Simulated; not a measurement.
# O2Nd2Se, r2SCAN +U with spin-orbit coupling: a self-consistent calculation at fixed positions

Program: an electronic-structure code (development build), plane waves with its own PAW datasets. The cell is a known structure type with other elements put in, at an estimated volume. It was generated, and needn't be a real material.

## Input

Lengths are in Å, energies in eV and positions fractional. Keys for the starting density, mixing and convergence are left out.

```yaml
crystal:
  lattice:
    - [3.871542, 0.0, 0.0]
    - [-1.935771, 3.352855, 0.0]
    - [0.0, 0.0, 6.880708]
  atoms:
    - { symbol: O, position: [0.3333, 0.6667, 0.62] }
    - { symbol: O, position: [0.6667, 0.3333, 0.38] }
    - { symbol: Nd, position: [0.3333, 0.6667, 0.29], spin: 3, spin_axis: [0.05915, 0.97979, 0.1911] }
    - { symbol: Nd, position: [0.6667, 0.3333, 0.71], spin: 3, spin_axis: [0.05915, 0.97979, 0.1911] }
    - { symbol: Se, position: [0.0, 0.0, 0.0] }
kpoints:
  mp_grid: { grid: [5, 5, 3], shift: [0.0, 0.0, 0.0] }
magnetization:
  noncollinear: true
  spin_orbit: true
scf:
  occupations: { method: fermi_dirac }
hamiltonian:
  pseudopotentials: { kind: paw_fr }
  xc: r2scan
  hubbard:
    projectors: all-electron-ortho-atomic
    sites: [{ species: Nd, l: f, u_eff: 3.38 }]
basis:
  ecutwfc: 500
```

## Result

- Free energy: -21281.1435 eV per cell, -4256.2287 eV per atom (its zero depends on the PAW datasets)
- Energy extrapolated to zero smearing: -21281.1435 eV per cell
- Valence electrons: 56
- k-points at the start of the run: 38
- Spin: spinor wavefunctions
- Total spin moment of the cell: about (0.3, 5.8, 1.1) μB

Electrons near each atom are the smooth valence density's integral over a sphere (radii in Å: O 0.95, Nd 1.40, Se 1.40). The spheres may overlap, only waves up to 11 Å⁻¹ are summed, and the values aren't ionic charges. The spin moments are the program's own, under a smooth weight round each atom that overlaps its neighbours', so an atom can show some of a neighbour's spin and they needn't add up to the total.

| Atom | Electrons | Spin moment (x, y, z), μB |
|---|---|---|
| O 1 | 5.78 | 0.01, 0.08, 0.02 |
| O 2 | 5.78 | 0.01, 0.08, 0.02 |
| Nd 3 | 11.60 | 0.17, 2.75, 0.54 |
| Nd 4 | 11.60 | 0.17, 2.75, 0.54 |
| Se 5 | 15.29 | 0.00, -0.02, 0.00 |

Eigenvalues of the Hubbard occupation matrices (spin and orbital together):

- Nd 3 4f: 0.01 0.01 0.01 0.01 0.01 0.01 0.01 0.01 0.01 0.02 0.03 1.00 1.00 1.00
- Nd 4 4f: 0.01 0.01 0.01 0.01 0.01 0.01 0.01 0.01 0.01 0.02 0.03 1.00 1.00 1.00

Long-wave Fourier components of the smooth valence density, as its integral over the cell times exp(-iG·r), in electrons:

| h k l | d, Å | Re | Im |
|---|---|---|---|
| 0 0 1 | 6.881 | 0.64 | 0.00 |
| 0 0 2 | 3.440 | -0.79 | 0.00 |
| 0 1 0 | 3.353 | -0.65 | 0.00 |
| 1 0 0 | 3.353 | -0.65 | 0.00 |
| 1 -1 0 | 3.353 | -0.66 | 0.00 |
| 0 1 1 | 3.014 | 21.7 | 0.00 |
| 0 1 -1 | 3.014 | 10.5 | 0.00 |
| 1 0 1 | 3.014 | 10.5 | 0.00 |
| 1 0 -1 | 3.014 | 21.7 | 0.00 |
| 1 -1 1 | 3.014 | 21.7 | 0.00 |
| 1 -1 -1 | 3.014 | 10.5 | 0.00 |
| 0 1 2 | 2.401 | 15.8 | 0.00 |
| 0 1 -2 | 2.401 | 10.4 | 0.00 |
| 1 0 2 | 2.401 | 10.4 | 0.00 |

This state isn't known to be the ground state. An open f shell has many self-consistent states, and a run often ends in a higher one.
